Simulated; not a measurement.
# Si4Ir4Ce2, PBE: a self-consistent calculation at fixed positions

Program: an electronic-structure code (development build), plane waves with its own PAW datasets. The cell is a crystal's, with a point defect. It was generated, and needn't be a real material.

## Input

Lengths are in Å, energies in eV and positions fractional. Keys for the starting density, mixing and convergence are left out.

```yaml
crystal:
  lattice:
    - [-2.083616, 6.253926, 4.895624]
    - [4.166646, -0.005938, 0.007256]
    - [2.07174, 2.089065, -4.906214]
  atoms:
    - { symbol: Si, position: [0.2074, 0.428012, 0.412306] }
    - { symbol: Si, position: [0.694713, 0.377185, 0.955494] }
    - { symbol: Ir, position: [0.283258, 0.576153, 0.023389] }
    - { symbol: Si, position: [0.789468, 0.582158, 0.545958] }
    - { symbol: Si, position: [0.377849, 0.26826, 0.86925] }
    - { symbol: Ir, position: [0.878671, 0.231516, 0.436451] }
    - { symbol: Ir, position: [0.107593, 0.768624, 0.603533] }
    - { symbol: Ir, position: [0.613912, 0.806763, 0.128728] }
    - { symbol: Ce, position: [0.985738, 0.979619, 0.026743] }
    - { symbol: Ce, position: [0.492253, 0.984485, 0.542385] }
kpoints:
  mp_grid: { grid: [3, 5, 4], shift: [0.5, 0.0, 0.0] }
magnetization:
  spin_polarized: false
scf:
  occupations: { method: fermi_dirac }
  lower_state_search: "off"
hamiltonian:
  pseudopotentials: { kind: paw }
  xc: pbe
basis:
  ecutwfc: 420
```

## Result

- Free energy: -63441.5149 eV per cell, -6344.1515 eV per atom (its zero depends on the PAW datasets)
- Energy extrapolated to zero smearing: -63441.3179 eV per cell
- Valence electrons: 108
- k-points at the start of the run: 31
- Spin: not polarised

Electrons near each atom are the smooth valence density's integral over a sphere (radii in Å: Si 1.40, Ir 1.40, Ce 1.40). The spheres may overlap, only waves up to 11 Å⁻¹ are summed, and the values aren't ionic charges.

| Atom | Electrons |
|---|---|
| Si 1 | 3.83 |
| Si 2 | 3.89 |
| Ir 3 | 16.53 |
| Si 4 | 4.33 |
| Si 5 | 3.90 |
| Ir 6 | 16.29 |
| Ir 7 | 16.32 |
| Ir 8 | 16.28 |
| Ce 9 | 9.40 |
| Ce 10 | 9.40 |

Long-wave Fourier components of the smooth valence density, as its integral over the cell times exp(-iG·r), in electrons:

| h k l | d, Å | Re | Im |
|---|---|---|---|
| 1 0 0 | 7.671 | 6.57 | -2.75 |
| 0 0 1 | 5.155 | -0.80 | -6.39 |
| 1 0 -1 | 4.907 | -27.4 | -12.4 |
| 1 0 1 | 3.843 | -3.19 | -1.21 |
| 0 1 0 | 3.840 | 4.30 | 15.4 |
| 2 0 0 | 3.836 | 1.95 | -4.41 |
| 1 -1 -1 | 3.830 | 1.17 | 21.5 |
| 1 -1 0 | 3.669 | -10.9 | 19.4 |
| 0 1 1 | 3.657 | -10.2 | 11.5 |
| 2 0 -1 | 3.549 | -12.5 | -6.75 |
| 1 1 0 | 3.239 | 11.7 | 4.77 |
| 2 -1 -1 | 3.236 | 20.6 | -4.51 |
| 2 -1 0 | 2.952 | -6.94 | -5.72 |
| 1 1 1 | 2.944 | -10.6 | 11.1 |

This state isn't known to be the ground state.
